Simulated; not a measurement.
# Ga2Ce4Ge4, r2SCAN: a self-consistent calculation at fixed positions

Program: an electronic-structure code (development build), plane waves with its own PAW datasets. The cell is a known structure type with other elements put in, then strained and with its atoms displaced. It was generated, and needn't be a real material.

## Input

Lengths are in Å, energies in eV and positions fractional. Keys for the starting density, mixing and convergence are left out.

```yaml
crystal:
  lattice:
    - [7.316588, -0.086129, 0.023761]
    - [-0.086129, 7.353955, -0.00277]
    - [0.013764, -0.001605, 4.229658]
  atoms:
    - { symbol: Ga, position: [0.002985, 0.995048, 0.960847] }
    - { symbol: Ga, position: [0.483279, 0.453929, 0.976911] }
    - { symbol: Ce, position: [0.207817, 0.682432, 0.510162] }
    - { symbol: Ce, position: [0.296344, 0.200376, 0.555167] }
    - { symbol: Ce, position: [0.821174, 0.312662, 0.47599] }
    - { symbol: Ce, position: [0.67651, 0.830596, 0.491839] }
    - { symbol: Ge, position: [0.348435, 0.870916, 0.027606] }
    - { symbol: Ge, position: [0.092515, 0.382154, 0.968423] }
    - { symbol: Ge, position: [0.644179, 0.132186, 0.966187] }
    - { symbol: Ge, position: [0.888489, 0.634208, 0.09549] }
kpoints:
  mp_grid: { grid: [3, 3, 4], shift: [0.0, 0.5, 0.0] }
magnetization:
  spin_polarized: false
scf:
  occupations: { method: fermi_dirac }
  lower_state_search: standard
hamiltonian:
  pseudopotentials: { kind: paw }
  xc: r2scan
basis:
  ecutwfc: 500
```

## Result

- Free energy: -51155.9307 eV per cell, -5115.5931 eV per atom (its zero depends on the PAW datasets)
- Energy extrapolated to zero smearing: -51155.6194 eV per cell
- Valence electrons: 130
- k-points at the start of the run: 19
- Spin: not polarised

Electrons near each atom are the smooth valence density's integral over a sphere (radii in Å: Ga 1.40, Ce 1.40, Ge 1.40). The spheres may overlap, only waves up to 11 Å⁻¹ are summed, and the values aren't ionic charges.

| Atom | Electrons |
|---|---|
| Ga 1 | 11.92 |
| Ga 2 | 11.95 |
| Ce 3 | 9.43 |
| Ce 4 | 9.42 |
| Ce 5 | 9.40 |
| Ce 6 | 9.35 |
| Ge 7 | 13.18 |
| Ge 8 | 13.25 |
| Ge 9 | 13.16 |
| Ge 10 | 13.18 |

Long-wave Fourier components of the smooth valence density, as its integral over the cell times exp(-iG·r), in electrons:

| h k l | d, Å | Re | Im |
|---|---|---|---|
| 0 1 0 | 7.352 | -0.07 | -3.22 |
| 1 0 0 | 7.315 | 4.93 | -1.89 |
| 1 -1 0 | 5.248 | -10.3 | 0.17 |
| 1 1 0 | 5.126 | -2.60 | 3.63 |
| 0 0 1 | 4.230 | 35.9 | 1.80 |
| 0 2 0 | 3.676 | 0.09 | 7.64 |
| 1 0 1 | 3.672 | 8.50 | -4.11 |
| 0 1 -1 | 3.667 | -9.49 | -7.40 |
| 0 1 1 | 3.665 | 11.5 | 1.56 |
| 2 0 0 | 3.658 | 2.04 | 2.36 |
| 1 0 -1 | 3.651 | -2.57 | 1.79 |
| 1 -2 0 | 3.316 | -12.9 | 3.08 |
| 2 -1 0 | 3.306 | 7.86 | 0.44 |
| 1 -1 1 | 3.301 | -7.39 | 0.57 |

This state isn't known to be the ground state.
